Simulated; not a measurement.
# KDyS2, PBE: a self-consistent calculation at fixed positions

Program: an electronic-structure code (development build), plane waves with its own PAW datasets. The cell matches entry 2020012 of the Crystallography Open Database, at 1.013 times its volume per atom.

## Input

Lengths are in Å, energies in eV and positions fractional. Keys for the starting density, mixing and convergence are left out.

```yaml
crystal:
  lattice:
    - [2.024639, 3.506776, 0.0]
    - [-2.024639, 3.506776, 0.0]
    - [-2.024639, 1.168922, 7.328845]
  atoms:
    - { symbol: K, position: [0.0, 0.0, 0.0] }
    - { symbol: Dy, position: [0.5, 0.0, 0.5] }
    - { symbol: S, position: [0.2345, 0.531, 0.7035] }
    - { symbol: S, position: [0.7655, 0.469, 0.2965] }
kpoints:
  mp_grid: { grid: [5, 5, 3], shift: [0.0, 0.0, 0.0] }
magnetization:
  spin_polarized: false
scf:
  occupations: { method: fermi_dirac }
  lower_state_search: "off"
hamiltonian:
  pseudopotentials: { kind: paw }
  xc: pbe
basis:
  ecutwfc: 420
```

## Result

- Free energy: -13950.6650 eV per cell, -3487.6662 eV per atom (its zero depends on the PAW datasets)
- Energy extrapolated to zero smearing: -13950.2851 eV per cell
- Valence electrons: 41
- k-points at the start of the run: 24
- Spin: not polarised

Electrons near each atom are the smooth valence density's integral over a sphere (radii in Å: K 1.40, Dy 1.40, S 1.32). The spheres may overlap, only waves up to 11 Å⁻¹ are summed, and the values aren't ionic charges.

| Atom | Electrons |
|---|---|
| K 1 | 7.87 |
| Dy 2 | 17.83 |
| S 3 | 5.35 |
| S 4 | 5.35 |

Long-wave Fourier components of the smooth valence density, as its integral over the cell times exp(-iG·r), in electrons:

| h k l | d, Å | Re | Im |
|---|---|---|---|
| 0 0 1 | 7.329 | -13.3 | 0.00 |
| 0 0 2 | 3.664 | 14.2 | 0.00 |
| 0 1 1 | 3.463 | -7.46 | 0.00 |
| 1 0 0 | 3.463 | -7.46 | 0.00 |
| 1 1 0 | 3.463 | -7.46 | 0.00 |
| 0 1 0 | 3.341 | 12.8 | 0.00 |
| 1 0 -1 | 3.341 | 12.8 | 0.00 |
| 1 1 1 | 3.341 | 12.8 | 0.00 |
| 0 1 2 | 2.956 | 22.3 | 0.00 |
| 1 0 1 | 2.956 | 22.3 | 0.00 |
| 1 1 -1 | 2.956 | 22.3 | 0.00 |
| 0 1 -1 | 2.742 | -5.08 | 0.00 |
| 1 0 -2 | 2.742 | -5.08 | 0.00 |
| 1 1 2 | 2.742 | -5.08 | 0.00 |

This state isn't known to be the ground state.
